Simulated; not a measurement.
# Fe2O6Ba2, r2SCAN +U: a self-consistent calculation at fixed positions

Program: an electronic-structure code (development build), plane waves with its own PAW datasets. The cell matches entry 4124844 of the Crystallography Open Database, at 1.007 times its volume per atom.

## Input

Lengths are in Å, energies in eV and positions fractional. Keys for the starting density, mixing and convergence are left out.

```yaml
crystal:
  lattice:
    - [4.02912129, 4.02912129, 0.0]
    - [0.0, 4.02912129, 4.02912129]
    - [4.02912129, 0.0, 4.02912129]
  atoms:
    - { symbol: Fe, position: [0.25, 0.25, 0.25], spin: 4.0 }
    - { symbol: Fe, position: [0.75, 0.75, 0.75], spin: 4.0 }
    - { symbol: O, position: [0.0, 0.5, 0.5] }
    - { symbol: O, position: [0.5, 0.0, 0.0] }
    - { symbol: O, position: [0.0, 0.5, 0.0] }
    - { symbol: O, position: [0.5, 0.0, 0.5] }
    - { symbol: O, position: [0.0, 0.0, 0.5] }
    - { symbol: O, position: [0.5, 0.5, 0.0] }
    - { symbol: Ba, position: [0.0, 0.0, 0.0] }
    - { symbol: Ba, position: [0.5, 0.5, 0.5] }
kpoints:
  mp_grid: { grid: [4, 4, 4], shift: [0.0, 0.0, 0.0] }
magnetization:
  spin_polarized: true
scf:
  occupations: { method: fermi_dirac, width: 0.099 }
hamiltonian:
  pseudopotentials: { kind: paw }
  xc: r2scan
  hubbard:
    projectors: all-electron-ortho-atomic
    sites: [{ species: Fe, l: d, u: 3.78, j: 0.92 }]
basis:
  ecutwfc: 500
```

## Result

- Free energy: -24315.3640 eV per cell, -2431.5364 eV per atom (its zero depends on the PAW datasets)
- Energy extrapolated to zero smearing: -24315.3080 eV per cell
- Valence electrons: 88
- k-points at the start of the run: 8
- Spin: collinear
- Total spin moment of the cell: about 8.3 μB

Electrons near each atom are the smooth valence density's integral over a sphere (radii in Å: Fe 1.40, O 0.95, Ba 1.40). The spheres may overlap, only waves up to 11 Å⁻¹ are summed, and the values aren't ionic charges. The spin moments are the program's own, from other spheres that don't overlap.

| Atom | Electrons | Spin moment, μB |
|---|---|---|
| Fe 1 | 15.71 | 3.72 |
| Fe 2 | 15.71 | 3.72 |
| O 3 | 5.66 | 0.05 |
| O 4 | 5.66 | 0.05 |
| O 5 | 5.66 | 0.05 |
| O 6 | 5.66 | 0.05 |
| O 7 | 5.66 | 0.05 |
| O 8 | 5.66 | 0.05 |
| Ba 9 | 7.39 | 0.00 |
| Ba 10 | 7.39 | 0.00 |

Long-wave Fourier components of the smooth valence density, as its integral over the cell times exp(-iG·r), in electrons:

| h k l | d, Å | Re | Im |
|---|---|---|---|
| 0 1 1 | 4.029 | -25.1 | 0.00 |
| 1 0 1 | 4.029 | -25.1 | 0.00 |
| 1 1 0 | 4.029 | -25.1 | 0.00 |
| 0 1 -1 | 2.849 | 18.9 | 0.00 |
| 1 0 -1 | 2.849 | 18.9 | 0.00 |
| 1 1 2 | 2.849 | 18.9 | 0.00 |
| 1 2 1 | 2.849 | 18.9 | 0.00 |
| 1 -1 0 | 2.849 | 18.9 | 0.00 |
| 2 1 1 | 2.849 | 18.9 | 0.00 |
| 0 0 2 | 2.326 | 6.64 | 0.00 |
| 0 2 0 | 2.326 | 6.64 | 0.00 |
| 2 0 0 | 2.326 | 6.64 | 0.00 |
| 2 2 2 | 2.326 | 6.64 | 0.00 |
| 0 2 2 | 2.015 | 36.9 | 0.00 |

This state isn't known to be the ground state.
